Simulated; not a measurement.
# YNaS2, a composed functional: a self-consistent calculation at fixed positions

Program: an electronic-structure code (development build), plane waves with its own PAW datasets. The cell is strained, with displaced atoms. It was generated, and needn't be a real material.

## Input

Lengths are in Å, energies in eV and positions fractional. Keys for the starting density, mixing and convergence are left out.

```yaml
crystal:
  lattice:
    - [3.973197, -0.0118, -0.00216]
    - [-1.996817, 3.305147, 0.081911]
    - [-1.993617, 1.261719, 6.561835]
  atoms:
    - { symbol: "Y", position: [0.478129, 0.499537, 0.485796] }
    - { symbol: Na, position: [0.917195, 0.947182, 0.009614] }
    - { symbol: S, position: [0.265315, 0.855725, 0.73439] }
    - { symbol: S, position: [0.83279, 0.331052, 0.226423] }
kpoints:
  mp_grid: { grid: [3, 4, 2], shift: [0, 0, 0] }
magnetization:
  spin_polarized: false
scf:
  occupations: { method: fermi_dirac, width: 0.0879 }
hamiltonian:
  pseudopotentials: { kind: paw }
  xc:
    exchange: hjs_pbesol
    correlation: pbesol
    exx: { coeff: 0.311, omega: 0.19 }
basis:
  ecutwfc: 420
```

## Result

The hybrid ran on the mesh above. Its free energy and density were then corrected to a 5×6×3 mesh, by adding the change that a PBEsol run showed between the two meshes.

- Free energy: -7087.5532 eV per cell, -1771.8883 eV per atom (its zero depends on the PAW datasets)
- Valence electrons: 32
- k-points at the start of the run: 14
- Spin: not polarised

Electrons near each atom are the smooth valence density's integral over a sphere (radii in Å: Y 1.40, Na 1.40, S 1.32). The spheres may overlap, only waves up to 11 Å⁻¹ are summed, and the values aren't ionic charges.

| Atom | Electrons |
|---|---|
| Y 1 | 8.88 |
| Na 2 | 8.54 |
| S 3 | 5.46 |
| S 4 | 5.47 |

Long-wave Fourier components of the smooth valence density, as its integral over the cell times exp(-iG·r), in electrons:

| h k l | d, Å | Re | Im |
|---|---|---|---|
| 0 0 1 | 6.528 | -0.46 | -1.27 |
| 1 -1 -1 | 3.376 | -1.16 | 1.13 |
| 1 0 0 | 3.358 | 1.56 | 2.24 |
| 0 0 2 | 3.264 | 6.42 | -1.35 |
| 0 1 0 | 3.225 | 1.29 | 1.91 |
| 1 -1 0 | 3.196 | 6.73 | 0.44 |
| 1 0 -1 | 3.183 | 5.98 | 6.52 |
| 0 1 1 | 3.171 | 6.81 | 5.04 |
| 1 -1 -2 | 2.834 | 15.8 | 1.91 |
| 1 0 1 | 2.821 | 15.2 | 3.07 |
| 0 1 -1 | 2.675 | 13.5 | -0.80 |
| 0 1 2 | 2.584 | 1.40 | 0.63 |
| 1 -1 1 | 2.541 | 2.99 | 0.29 |
| 1 0 -2 | 2.535 | -0.03 | 4.32 |

This state isn't known to be the ground state.
